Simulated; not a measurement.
# As4Nd2Ni4, r2SCAN: a self-consistent calculation at fixed positions

Program: an electronic-structure code (development build), plane waves with its own PAW datasets. The cell is disordered. It was generated, and needn't be a real material.

## Input

Lengths are in Å, energies in eV and positions fractional. Keys for the starting density, mixing and convergence are left out.

```yaml
crystal:
  lattice:
    - [5.741665, -0.477472, -0.406429]
    - [-0.292612, 4.770148, -0.632654]
    - [-1.352024, 0.319272, 6.428539]
  atoms:
    - { symbol: As, position: [0.194906, 0.282293, 0.102359] }
    - { symbol: As, position: [0.118293, 0.779704, 0.00778] }
    - { symbol: As, position: [0.797965, 0.244091, 0.924653] }
    - { symbol: As, position: [0.976967, 0.82716, 0.642265] }
    - { symbol: Nd, position: [0.548136, 0.079194, 0.502347] }
    - { symbol: Nd, position: [0.652541, 0.569615, 0.213034] }
    - { symbol: Ni, position: [0.163415, 0.635718, 0.354232] }
    - { symbol: Ni, position: [0.033909, 0.356734, 0.598819] }
    - { symbol: Ni, position: [0.374116, 0.228027, 0.83803] }
    - { symbol: Ni, position: [0.969231, 0.058804, 0.285377] }
kpoints:
  mp_grid: { grid: [4, 4, 3], shift: [0.5, 0.5, 0.5] }
magnetization:
  spin_polarized: false
scf:
  occupations: { method: gaussian, width: 0.012 }
  lower_state_search: standard
hamiltonian:
  pseudopotentials: { kind: paw }
  xc: r2scan
basis:
  ecutwfc: 500
```

## Result

- Free energy: -57523.4949 eV per cell, -5752.3495 eV per atom (its zero depends on the PAW datasets)
- Energy extrapolated to zero smearing: -57523.4936 eV per cell
- Valence electrons: 160
- k-points at the start of the run: 24
- Spin: not polarised

Electrons near each atom are the smooth valence density's integral over a sphere (radii in Å: As 1.40, Nd 1.40, Ni 1.38). The spheres may overlap, only waves up to 11 Å⁻¹ are summed, and the values aren't ionic charges.

| Atom | Electrons |
|---|---|
| As 1 | 14.89 |
| As 2 | 14.37 |
| As 3 | 14.49 |
| As 4 | 14.38 |
| Nd 5 | 11.72 |
| Nd 6 | 11.78 |
| Ni 7 | 17.92 |
| Ni 8 | 17.83 |
| Ni 9 | 17.86 |
| Ni 10 | 18.00 |

Long-wave Fourier components of the smooth valence density, as its integral over the cell times exp(-iG·r), in electrons:

| h k l | d, Å | Re | Im |
|---|---|---|---|
| 0 0 1 | 6.281 | 0.21 | -8.66 |
| 1 0 0 | 5.480 | 43.5 | -20.7 |
| 1 0 -1 | 4.889 | -8.14 | 3.44 |
| 0 1 0 | 4.749 | 2.44 | -24.0 |
| 0 1 -1 | 4.006 | -18.8 | -17.6 |
| 1 -1 0 | 3.908 | -0.93 | -3.00 |
| 1 0 1 | 3.640 | -14.3 | -13.2 |
| 0 1 1 | 3.603 | 17.5 | -9.91 |
| 1 -1 -1 | 3.506 | -2.82 | -6.81 |
| 1 1 0 | 3.337 | 4.08 | 21.0 |
| 1 1 -1 | 3.316 | 17.7 | 14.8 |
| 1 -1 1 | 3.158 | 28.2 | -22.6 |
| 1 0 -2 | 3.146 | -2.72 | 15.4 |
| 0 0 2 | 3.140 | -0.24 | 2.80 |

This state isn't known to be the ground state.
